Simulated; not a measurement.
# P2Ni2Y, r2SCAN: a self-consistent calculation at fixed positions

Program: an electronic-structure code (development build), plane waves with its own PAW datasets. The cell is strained, with displaced atoms. It was generated, and needn't be a real material.

## Input

Lengths are in Å, energies in eV and positions fractional. Keys for the starting density, mixing and convergence are left out.

```yaml
crystal:
  lattice:
    - [-0.018694, 3.96486, -0.002711]
    - [3.968582, -0.018694, -0.047665]
    - [2.032577, 1.976361, -4.82059]
  atoms:
    - { symbol: P, position: [0.37016, 0.372873, 0.255655] }
    - { symbol: P, position: [0.612288, 0.626519, 0.751796] }
    - { symbol: Ni, position: [0.753065, 0.250466, 0.495917] }
    - { symbol: Ni, position: [0.251053, 0.764503, 0.495349] }
    - { symbol: "Y", position: [0.994926, 0.003538, 0.003798] }
kpoints:
  mp_grid: { grid: [5, 5, 4], shift: [0.0, 0.0, 0.0] }
magnetization:
  spin_polarized: false
scf:
  occupations: { method: fermi_dirac }
  lower_state_search: "off"
hamiltonian:
  pseudopotentials: { kind: paw }
  xc: r2scan
basis:
  ecutwfc: 500
```

## Result

- Free energy: -17073.8841 eV per cell, -3414.7768 eV per atom (its zero depends on the PAW datasets)
- Energy extrapolated to zero smearing: -17073.8522 eV per cell
- Valence electrons: 57
- k-points at the start of the run: 51
- Spin: not polarised

Electrons near each atom are the smooth valence density's integral over a sphere (radii in Å: P 1.39, Ni 1.38, Y 1.40). The spheres may overlap, only waves up to 11 Å⁻¹ are summed, and the values aren't ionic charges.

| Atom | Electrons |
|---|---|
| P 1 | 4.93 |
| P 2 | 4.84 |
| Ni 3 | 18.01 |
| Ni 4 | 18.02 |
| Y 5 | 8.86 |

Long-wave Fourier components of the smooth valence density, as the integral over the cell of the density times exp(-iG·r), in electrons:

| h k l | d, Å | Re | Im |
|---|---|---|---|
| 0 0 1 | 4.794 | -24.3 | -1.07 |
| 0 1 1 | 3.698 | 1.58 | -0.20 |
| 1 0 1 | 3.666 | 2.74 | -0.07 |
| 1 0 0 | 3.662 | 2.95 | 0.00 |
| 0 1 0 | 3.635 | 4.19 | -0.21 |
| 1 -1 0 | 2.818 | -18.6 | -0.48 |
| 1 1 1 | 2.791 | -18.7 | 0.91 |
| 0 1 2 | 2.519 | 6.75 | -0.36 |
| 1 0 2 | 2.490 | 5.90 | -0.05 |
| 1 0 -1 | 2.486 | 5.41 | 0.35 |
| 0 1 -1 | 2.460 | 4.33 | 0.13 |
| 1 -1 -1 | 2.446 | 28.4 | 0.47 |
| 1 1 2 | 2.431 | 28.1 | -0.28 |
| 1 -1 1 | 2.413 | 27.9 | 1.60 |

This state isn't known to be the ground state. Spin polarisation was switched off, and a magnetic state may lie much lower.
